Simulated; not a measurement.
# O3Se2Co2La2, PBE: a self-consistent calculation at fixed positions

Program: an electronic-structure code (development build), plane waves with its own PAW datasets. The cell matches entry 4102406 of the Crystallography Open Database, at 1.039 times its volume per atom.

## Input

Lengths are in Å, energies in eV and positions fractional. Keys for the starting density, mixing and convergence are left out.

```yaml
crystal:
  lattice:
    - [0.0, 4.122325, 0.0]
    - [4.122386, 0.0, 0.0]
    - [2.061193, 2.061162, -9.328725]
  atoms:
    - { symbol: O, position: [0.25, 0.75, 0.5] }
    - { symbol: O, position: [0.75, 0.25, 0.5] }
    - { symbol: O, position: [0.5, 0.5, 0.0] }
    - { symbol: Se, position: [0.09533, 0.09533, 0.80934] }
    - { symbol: Se, position: [0.90467, 0.90467, 0.19066] }
    - { symbol: Co, position: [0.0, 0.5, 0.0] }
    - { symbol: Co, position: [0.5, 0.0, 0.0] }
    - { symbol: La, position: [0.6837, 0.6837, 0.6326] }
    - { symbol: La, position: [0.3163, 0.3163, 0.3674] }
kpoints:
  mp_grid: { grid: [5, 5, 2], shift: [0.0, 0.0, 0.0] }
magnetization:
  spin_polarized: false
scf:
  occupations: { method: fermi_dirac }
  lower_state_search: "off"
hamiltonian:
  pseudopotentials: { kind: paw }
  xc: pbe
basis:
  ecutwfc: 420
```

## Result

- Free energy: -35401.2820 eV per cell, -3933.4758 eV per atom (its zero depends on the PAW datasets)
- Energy extrapolated to zero smearing: -35401.1382 eV per cell
- Valence electrons: 106
- k-points at the start of the run: 26
- Spin: not polarised

Electrons near each atom are the smooth valence density's integral over a sphere (radii in Å: O 0.95, Se 1.40, Co 1.39, La 1.40). The spheres may overlap, only waves up to 11 Å⁻¹ are summed, and the values aren't ionic charges.

| Atom | Electrons |
|---|---|
| O 1 | 5.68 |
| O 2 | 5.68 |
| O 3 | 5.56 |
| Se 4 | 15.06 |
| Se 5 | 15.06 |
| Co 6 | 16.41 |
| Co 7 | 16.41 |
| La 8 | 8.19 |
| La 9 | 8.19 |

Long-wave Fourier components of the smooth valence density, as its integral over the cell times exp(-iG·r), in electrons:

| h k l | d, Å | Re | Im |
|---|---|---|---|
| 0 0 1 | 9.329 | 25.0 | 0.00 |
| 0 0 2 | 4.664 | 24.7 | 0.00 |
| 0 1 0 | 4.025 | 11.1 | 0.00 |
| 0 1 1 | 4.025 | 11.1 | 0.00 |
| 1 0 1 | 4.025 | 11.1 | 0.00 |
| 1 0 0 | 4.025 | 11.1 | 0.00 |
| 0 1 2 | 3.436 | -0.71 | 0.00 |
| 0 1 -1 | 3.436 | -0.71 | 0.00 |
| 1 0 2 | 3.436 | -0.71 | 0.00 |
| 1 0 -1 | 3.436 | -0.71 | 0.00 |
| 0 0 3 | 3.110 | 7.41 | 0.00 |
| 1 1 1 | 2.915 | -0.37 | 0.00 |
| 1 -1 0 | 2.915 | -0.38 | 0.00 |
| 1 -1 1 | 2.782 | -8.51 | 0.00 |

This state isn't known to be the ground state.
